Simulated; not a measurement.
# Mg4Cu2Ce2, r2SCAN: a self-consistent calculation at fixed positions

Program: an electronic-structure code (development build), plane waves with its own PAW datasets. The cell is strained, with displaced atoms. It was generated, and needn't be a real material.

## Input

Lengths are in Å, energies in eV and positions fractional. Keys for the starting density, mixing and convergence are left out.

```yaml
crystal:
  lattice:
    - [-3.620757, 7.146756, 3.60819]
    - [3.60546, -0.018249, 3.629391]
    - [3.606333, 3.575728, -0.019122]
  atoms:
    - { symbol: Mg, position: [0.113697, 0.3535, 0.258617] }
    - { symbol: Mg, position: [0.620239, 0.831107, 0.243629] }
    - { symbol: Mg, position: [0.375464, 0.124646, 0.727254] }
    - { symbol: Mg, position: [0.867994, 0.616183, 0.793703] }
    - { symbol: Cu, position: [0.230766, 0.746061, 0.517847] }
    - { symbol: Cu, position: [0.759021, 0.255915, 0.514871] }
    - { symbol: Ce, position: [0.020012, 0.995869, 0.983171] }
    - { symbol: Ce, position: [0.511034, 0.485574, 0.99024] }
kpoints:
  mp_grid: { grid: [2, 4, 4], shift: [0.5, 0.0, 0.0] }
magnetization:
  spin_polarized: false
scf:
  occupations: { method: fermi_dirac, width: 0.0147 }
  lower_state_search: standard
hamiltonian:
  pseudopotentials: { kind: paw }
  xc: r2scan
basis:
  ecutwfc: 500
```

## Result

- Free energy: -34145.3197 eV per cell, -4268.1650 eV per atom (its zero depends on the PAW datasets)
- Energy extrapolated to zero smearing: -34145.3137 eV per cell
- Valence electrons: 102
- k-points at the start of the run: 16
- Spin: not polarised

Electrons near each atom are the smooth valence density's integral over a sphere (radii in Å: Mg 1.40, Cu 1.40, Ce 1.40). The spheres may overlap, only waves up to 11 Å⁻¹ are summed, and the values aren't ionic charges.

| Atom | Electrons |
|---|---|
| Mg 1 | 8.97 |
| Mg 2 | 8.93 |
| Mg 3 | 8.95 |
| Mg 4 | 8.97 |
| Cu 5 | 18.19 |
| Cu 6 | 18.19 |
| Ce 7 | 9.33 |
| Ce 8 | 9.36 |

Long-wave Fourier components of the smooth valence density, as its integral over the cell times exp(-iG·r), in electrons:

| h k l | d, Å | Re | Im |
|---|---|---|---|
| 1 0 0 | 8.319 | 3.13 | 0.11 |
| 0 1 0 | 4.381 | -2.27 | -0.15 |
| 0 1 1 | 4.344 | -0.23 | 3.58 |
| 1 0 1 | 4.334 | -0.73 | 2.45 |
| 0 0 1 | 4.177 | -18.0 | 4.20 |
| 1 -1 0 | 4.176 | -16.8 | -3.70 |
| 2 0 0 | 4.160 | -17.8 | -4.73 |
| 1 1 1 | 4.148 | -23.0 | 2.75 |
| 1 1 0 | 3.634 | 13.0 | -4.31 |
| 1 -1 -1 | 3.610 | 12.5 | 2.99 |
| 2 0 1 | 3.579 | 12.2 | -3.56 |
| 1 0 -1 | 3.328 | -1.61 | 2.33 |
| 2 -1 0 | 3.306 | -5.34 | 0.92 |
| 2 1 1 | 3.294 | -6.45 | -2.34 |

This state isn't known to be the ground state.
